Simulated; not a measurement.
# O6HfNa2H6, PBE: a self-consistent calculation at fixed positions

Program: an electronic-structure code (development build), plane waves with its own PAW datasets. The cell is a slab in vacuum. It was generated, and needn't be a real material.

## Input

Lengths are in Å, energies in eV and positions fractional. Keys for the starting density, mixing and convergence are left out.

```yaml
crystal:
  lattice:
    - [9.696568, 0.0, 0.0]
    - [-1.731745, -5.52822, 0.0]
    - [0.0, 0.0, 20.25066228]
  atoms:
    - { symbol: O, position: [0.206221, 0.384111, 0.53431385] }
    - { symbol: O, position: [0.73188, 0.213991, 0.47918079] }
    - { symbol: O, position: [0.690375, 0.629811, 0.54961283] }
    - { symbol: O, position: [0.470053, 0.211832, 0.52441234] }
    - { symbol: O, position: [0.487389, 0.662496, 0.45393041] }
    - { symbol: O, position: [0.972325, 0.973317, 0.51507578] }
    - { symbol: Hf, position: [0.605085, 0.435176, 0.47268257] }
    - { symbol: Na, position: [0.083301, 0.660752, 0.51241042] }
    - { symbol: Na, position: [0.582332, 0.93081, 0.55067535] }
    - { symbol: H, position: [0.305677, 0.429651, 0.53319821] }
    - { symbol: H, position: [0.813232, 0.26542, 0.49014935] }
    - { symbol: H, position: [0.798749, 0.68667, 0.55055679] }
    - { symbol: H, position: [0.348701, 0.168564, 0.51927014] }
    - { symbol: H, position: [0.386639, 0.6169, 0.44932465] }
    - { symbol: H, position: [0.859926, 0.91242, 0.50103175] }
kpoints:
  mp_grid: { grid: [2, 3, 1], shift: [0.0, 0.0, 0.0] }
magnetization:
  spin_polarized: false
scf:
  occupations: { method: fermi_dirac }
hamiltonian:
  pseudopotentials: { kind: paw }
  xc: pbe
basis:
  ecutwfc: 420
```

## Result

- Free energy: -22195.0001 eV per cell, -1479.6667 eV per atom (its zero depends on the PAW datasets)
- Energy extrapolated to zero smearing: -22194.9972 eV per cell
- Valence electrons: 86
- k-points at the start of the run: 4
- Spin: not polarised

Electrons near each atom are the smooth valence density's integral over a sphere (radii in Å: O 0.95, Hf 1.40, Na 1.40, H 0.66). The spheres may overlap, only waves up to 11 Å⁻¹ are summed, and the values aren't ionic charges.

| Atom | Electrons |
|---|---|
| O 1 | 5.76 |
| O 2 | 6.06 |
| O 3 | 5.87 |
| O 4 | 5.82 |
| O 5 | 5.90 |
| O 6 | 5.59 |
| Hf 7 | 24.66 |
| Na 8 | 8.23 |
| Na 9 | 8.34 |
| H 10 | 1.21 |
| H 11 | 1.66 |
| H 12 | 0.95 |
| H 13 | 0.69 |
| H 14 | 1.12 |
| H 15 | 0.85 |

Long-wave Fourier components of the smooth valence density, as its integral over the cell times exp(-iG·r), in electrons:

| h k l | d, Å | Re | Im |
|---|---|---|---|
| 0 0 1 | 20.251 | -83.5 | 1.59 |
| 0 0 2 | 10.125 | 76.2 | -2.88 |
| 1 0 0 | 9.253 | -26.4 | 20.1 |
| 1 0 1 | 8.416 | 26.8 | -16.5 |
| 1 0 -1 | 8.416 | 23.4 | -22.2 |
| 1 0 2 | 6.830 | -25.2 | 11.8 |
| 1 0 -2 | 6.830 | -18.2 | 22.8 |
| 0 0 3 | 6.750 | -65.3 | 3.62 |
| 1 -1 0 | 5.529 | 11.2 | -12.6 |
| 0 1 0 | 5.528 | -20.8 | -4.02 |
| 1 0 3 | 5.453 | 21.8 | -6.39 |
| 1 0 -3 | 5.453 | 11.2 | -22.2 |
| 1 -1 1 | 5.334 | -13.3 | 12.1 |
| 1 -1 -1 | 5.334 | -8.15 | 13.5 |

This state isn't known to be the ground state.
